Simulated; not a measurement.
# Ag4O4Rb4, PBE: a self-consistent calculation at fixed positions

Program: an electronic-structure code (development build), plane waves with its own PAW datasets. The cell is strained, with displaced atoms. It was generated, and needn't be a real material.

## Input

Lengths are in Å, energies in eV and positions fractional. Keys for the starting density, mixing and convergence are left out.

```yaml
crystal:
  lattice:
    - [0.021495, 0.076623, 5.831753]
    - [5.018943, -4.993597, 2.867141]
    - [5.119286, 5.115435, -2.829137]
  atoms:
    - { symbol: Ag, position: [0.194612, 0.976962, 0.306673] }
    - { symbol: Ag, position: [0.18072, 0.716379, 0.983732] }
    - { symbol: Ag, position: [0.85306, 0.970204, 0.738066] }
    - { symbol: Ag, position: [0.874468, 0.263526, 0.008319] }
    - { symbol: O, position: [0.055811, 0.26493, 0.298658] }
    - { symbol: O, position: [0.350177, 0.696819, 0.298275] }
    - { symbol: O, position: [0.045785, 0.684346, 0.736101] }
    - { symbol: O, position: [0.771729, 0.27607, 0.705367] }
    - { symbol: Rb, position: [0.185856, 0.303141, 0.698707] }
    - { symbol: Rb, position: [0.504988, 0.306995, 0.30303] }
    - { symbol: Rb, position: [0.809403, 0.730095, 0.337382] }
    - { symbol: Rb, position: [0.527373, 0.67174, 0.679968] }
kpoints:
  mp_grid: { grid: [4, 3, 3], shift: [0.0, 0.0, 0.5] }
magnetization:
  spin_polarized: false
scf:
  occupations: { method: fermi_dirac }
  lower_state_search: "off"
hamiltonian:
  pseudopotentials: { kind: paw }
  xc: pbe
basis:
  ecutwfc: 420
```

## Result

- Free energy: -45699.1405 eV per cell, -3808.2617 eV per atom (its zero depends on the PAW datasets)
- Energy extrapolated to zero smearing: -45699.1404 eV per cell
- Valence electrons: 136
- k-points at the start of the run: 19
- Spin: not polarised

Electrons near each atom are the smooth valence density's integral over a sphere (radii in Å: Ag 1.40, O 0.95, Rb 1.40). The spheres may overlap, only waves up to 11 Å⁻¹ are summed, and the values aren't ionic charges.

| Atom | Electrons |
|---|---|
| Ag 1 | 18.28 |
| Ag 2 | 18.44 |
| Ag 3 | 18.15 |
| Ag 4 | 18.04 |
| O 5 | 5.55 |
| O 6 | 5.57 |
| O 7 | 5.69 |
| O 8 | 5.51 |
| Rb 9 | 7.51 |
| Rb 10 | 7.48 |
| Rb 11 | 7.48 |
| Rb 12 | 7.49 |

Long-wave Fourier components of the smooth valence density, as the integral over the cell of the density times exp(-iG·r), in electrons:

| h k l | d, Å | Re | Im |
|---|---|---|---|
| 0 0 1 | 7.270 | 9.70 | 2.62 |
| 0 1 0 | 7.099 | 13.9 | 4.59 |
| 1 0 0 | 5.118 | 33.8 | -6.64 |
| 0 1 -1 | 5.090 | -4.36 | 0.15 |
| 1 1 0 | 5.069 | 37.8 | -4.19 |
| 0 1 1 | 5.068 | -10.1 | -4.34 |
| 1 0 -1 | 5.039 | 42.1 | -9.65 |
| 1 1 -1 | 5.003 | 48.2 | 2.11 |
| 1 0 1 | 3.656 | -8.16 | 8.62 |
| 0 0 2 | 3.635 | -28.1 | 11.5 |
| 1 1 1 | 3.634 | -6.18 | 3.95 |
| 1 -1 0 | 3.601 | -7.97 | 6.78 |
| 1 0 -2 | 3.571 | -11.4 | -3.85 |
| 1 -1 -1 | 3.569 | -6.77 | 6.24 |

This state isn't known to be the ground state.
